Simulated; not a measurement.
# NaScTe2, r2SCAN: a self-consistent calculation at fixed positions

Program: an electronic-structure code (development build), plane waves with its own PAW datasets. The cell is strained, with displaced atoms. It was generated, and needn't be a real material.

## Input

Lengths are in Å, energies in eV and positions fractional. Keys for the starting density, mixing and convergence are left out.

```yaml
crystal:
  lattice:
    - [4.135902, -0.00839, -0.03175]
    - [-2.075217, 3.590303, -0.024353]
    - [-2.126865, 1.116915, 7.429376]
  atoms:
    - { symbol: Na, position: [0.981514, 0.950563, 0.044627] }
    - { symbol: Sc, position: [0.558245, 0.526083, 0.484468] }
    - { symbol: Te, position: [0.219059, 0.748636, 0.738504] }
    - { symbol: Te, position: [0.760965, 0.246339, 0.252526] }
kpoints:
  mp_grid: { grid: [5, 5, 3], shift: [0.0, 0.5, 0.5] }
magnetization:
  spin_polarized: false
scf:
  occupations: { method: fermi_dirac, width: 0.0371 }
  lower_state_search: "off"
hamiltonian:
  pseudopotentials: { kind: paw }
  xc: r2scan
basis:
  ecutwfc: 500
```

## Result

- Free energy: -17623.9592 eV per cell, -4405.9898 eV per atom (its zero depends on the PAW datasets)
- Energy extrapolated to zero smearing: -17623.9592 eV per cell
- Valence electrons: 52
- k-points at the start of the run: 38
- Spin: not polarised

Electrons near each atom are the smooth valence density's integral over a sphere (radii in Å: Na 1.40, Sc 1.40, Te 1.40). The spheres may overlap, only waves up to 11 Å⁻¹ are summed, and the values aren't ionic charges.

| Atom | Electrons |
|---|---|
| Na 1 | 8.36 |
| Sc 2 | 9.36 |
| Te 3 | 14.20 |
| Te 4 | 14.33 |

Long-wave Fourier components of the smooth valence density, as its integral over the cell times exp(-iG·r), in electrons:

| h k l | d, Å | Re | Im |
|---|---|---|---|
| 0 0 1 | 7.425 | -2.93 | -3.25 |
| 0 0 2 | 3.712 | -8.98 | -3.70 |
| 0 1 0 | 3.552 | -0.11 | 3.31 |
| 1 -1 -1 | 3.545 | -1.77 | 2.65 |
| 1 0 0 | 3.517 | 3.26 | 3.56 |
| 1 0 -1 | 3.429 | -8.37 | -1.14 |
| 1 -1 0 | 3.414 | -7.18 | -3.74 |
| 0 1 1 | 3.391 | -7.05 | -1.18 |
| 0 1 -1 | 3.046 | 30.7 | 1.85 |
| 1 -1 -2 | 3.020 | 30.9 | -0.23 |
| 1 0 1 | 2.976 | 30.8 | -1.04 |
| 1 0 -2 | 2.822 | -0.72 | 7.25 |
| 1 -1 1 | 2.792 | 3.14 | -2.04 |
| 0 1 2 | 2.763 | 1.86 | -1.63 |

This state isn't known to be the ground state.
